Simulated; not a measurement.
# Rh5Sr2B4, r2SCAN: a self-consistent calculation at fixed positions

Program: an electronic-structure code (development build), plane waves with its own PAW datasets. The cell is strained, with displaced atoms. It was generated, and needn't be a real material.

## Input

Lengths are in Å, energies in eV and positions fractional. Keys for the starting density, mixing and convergence are left out.

```yaml
crystal:
  lattice:
    - [-5.559179, 0.003134, 0.007651]
    - [2.771558, 0.007184, 5.800122]
    - [2.776757, 5.016375, 0.003707]
  atoms:
    - { symbol: Rh, position: [0.23777, 0.497519, 0.508422] }
    - { symbol: Rh, position: [0.756578, 0.491447, 0.487649] }
    - { symbol: Rh, position: [0.006827, 0.019434, 0.474007] }
    - { symbol: Rh, position: [0.508125, 0.998493, 0.527668] }
    - { symbol: Rh, position: [0.508681, 0.015133, 0.008752] }
    - { symbol: Sr, position: [0.105704, 0.26968, 0.001846] }
    - { symbol: Sr, position: [0.839497, 0.715592, 0.996768] }
    - { symbol: B, position: [0.471157, 0.240566, 0.685824] }
    - { symbol: B, position: [0.78831, 0.265746, 0.328776] }
    - { symbol: B, position: [0.553446, 0.742636, 0.329569] }
    - { symbol: B, position: [0.193602, 0.718629, 0.683809] }
kpoints:
  mp_grid: { grid: [4, 3, 4], shift: [0.5, 0.5, 0.0] }
magnetization:
  spin_polarized: false
scf:
  occupations: { method: cold, width: 0.05 }
  lower_state_search: "off"
hamiltonian:
  pseudopotentials: { kind: paw }
  xc: r2scan
basis:
  ecutwfc: 500
```

## Result

- Free energy: -39818.5884 eV per cell, -3619.8717 eV per atom (its zero depends on the PAW datasets)
- Energy extrapolated to zero smearing: -39818.5882 eV per cell
- Valence electrons: 117
- k-points at the start of the run: 24
- Spin: not polarised

Electrons near each atom are the smooth valence density's integral over a sphere (radii in Å: Rh 1.40, Sr 1.40, B 1.15). The spheres may overlap, only waves up to 11 Å⁻¹ are summed, and the values aren't ionic charges.

| Atom | Electrons |
|---|---|
| Rh 1 | 16.65 |
| Rh 2 | 16.77 |
| Rh 3 | 16.52 |
| Rh 4 | 16.52 |
| Rh 5 | 16.54 |
| Sr 6 | 8.15 |
| Sr 7 | 8.12 |
| B 8 | 2.98 |
| B 9 | 3.13 |
| B 10 | 2.75 |
| B 11 | 2.88 |

Long-wave Fourier components of the smooth valence density, as its integral over the cell times exp(-iG·r), in electrons:

| h k l | d, Å | Re | Im |
|---|---|---|---|
| 0 1 0 | 5.804 | 11.5 | -4.31 |
| 0 0 1 | 5.018 | -31.9 | -0.75 |
| 1 0 0 | 4.493 | -6.02 | 2.84 |
| 1 0 -1 | 4.485 | -11.2 | 5.63 |
| 1 -1 -1 | 4.482 | -4.52 | 2.66 |
| 1 -1 0 | 4.481 | -10.8 | 2.30 |
| 0 1 1 | 3.802 | 10.7 | 0.70 |
| 0 1 -1 | 3.790 | 11.7 | 1.19 |
| 1 1 0 | 3.034 | -17.7 | -1.15 |
| 1 1 -1 | 3.029 | -12.9 | 4.50 |
| 1 -2 -1 | 3.026 | -20.5 | -1.64 |
| 1 -2 0 | 3.023 | -14.3 | 0.21 |
| 0 2 0 | 2.902 | 38.0 | -4.22 |
| 1 0 1 | 2.787 | -1.57 | -1.56 |

This state isn't known to be the ground state.
